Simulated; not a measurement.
# Ir4Sm6Si4, PBE: a self-consistent calculation at fixed positions

Program: an electronic-structure code (development build), plane waves with its own PAW datasets. The cell is disordered. It was generated, and needn't be a real material.

## Input

Lengths are in Å, energies in eV and positions fractional. Keys for the starting density, mixing and convergence are left out.

```yaml
crystal:
  lattice:
    - [6.911445, -1.160733, 0.723562]
    - [-0.26283, 7.250738, 1.205273]
    - [-0.660126, 0.597193, 6.390801]
  atoms:
    - { symbol: Ir, position: [0.723639, 0.17058, 0.294071] }
    - { symbol: Ir, position: [0.642451, 0.958862, 0.821624] }
    - { symbol: Sm, position: [0.982959, 0.905001, 0.27645] }
    - { symbol: Sm, position: [0.996695, 0.328192, 0.940697] }
    - { symbol: Si, position: [0.974864, 0.916833, 0.842622] }
    - { symbol: Si, position: [0.293055, 0.441568, 0.267363] }
    - { symbol: Si, position: [0.280297, 0.921729, 0.942405] }
    - { symbol: Si, position: [0.010752, 0.550404, 0.225476] }
    - { symbol: Ir, position: [0.178033, 0.62336, 0.568441] }
    - { symbol: Ir, position: [0.997732, 0.205952, 0.548544] }
    - { symbol: Sm, position: [0.356242, 0.086416, 0.512093] }
    - { symbol: Sm, position: [0.446198, 0.286264, 0.971933] }
    - { symbol: Sm, position: [0.51037, 0.79586, 0.271704] }
    - { symbol: Sm, position: [0.719909, 0.457437, 0.538802] }
kpoints:
  mp_grid: { grid: [3, 3, 3], shift: [0.0, 0.5, 0.5] }
magnetization:
  spin_polarized: false
scf:
  occupations: { method: fermi_dirac }
  lower_state_search: "off"
hamiltonian:
  pseudopotentials: { kind: paw }
  xc: pbe
basis:
  ecutwfc: 420
```

## Result

- Free energy: -99726.4843 eV per cell, -7123.3203 eV per atom (its zero depends on the PAW datasets)
- Energy extrapolated to zero smearing: -99724.4492 eV per cell
- Valence electrons: 180
- k-points at the start of the run: 14
- Spin: not polarised

Electrons near each atom are the smooth valence density's integral over a sphere (radii in Å: Ir 1.40, Sm 1.40, Si 1.40). The spheres may overlap, only waves up to 11 Å⁻¹ are summed, and the values aren't ionic charges.

| Atom | Electrons |
|---|---|
| Ir 1 | 16.05 |
| Ir 2 | 15.80 |
| Sm 3 | 13.91 |
| Sm 4 | 13.90 |
| Si 5 | 3.60 |
| Si 6 | 3.52 |
| Si 7 | 3.55 |
| Si 8 | 3.53 |
| Ir 9 | 15.78 |
| Ir 10 | 16.06 |
| Sm 11 | 13.95 |
| Sm 12 | 13.84 |
| Sm 13 | 13.92 |
| Sm 14 | 13.87 |

Long-wave Fourier components of the smooth valence density, as its integral over the cell times exp(-iG·r), in electrons:

| h k l | d, Å | Re | Im |
|---|---|---|---|
| 0 1 0 | 6.987 | 19.4 | -26.2 |
| 1 0 0 | 6.926 | 4.23 | 8.31 |
| 0 0 1 | 6.232 | -25.5 | -7.81 |
| 1 -1 0 | 5.443 | -23.0 | 16.2 |
| 0 1 1 | 5.396 | 13.2 | -12.6 |
| 1 0 1 | 4.713 | -3.87 | 6.64 |
| 1 0 -1 | 4.556 | -17.6 | 1.59 |
| 1 1 0 | 4.522 | 0.28 | 1.56 |
| 1 -1 -1 | 4.508 | 12.8 | 11.4 |
| 0 1 -1 | 4.148 | -5.52 | 3.84 |
| 1 1 1 | 4.043 | -11.2 | -2.67 |
| 1 -1 1 | 3.785 | 6.85 | 3.32 |
| 0 2 0 | 3.494 | -7.67 | 4.85 |
| 2 0 0 | 3.463 | 16.8 | -8.29 |

This state isn't known to be the ground state.
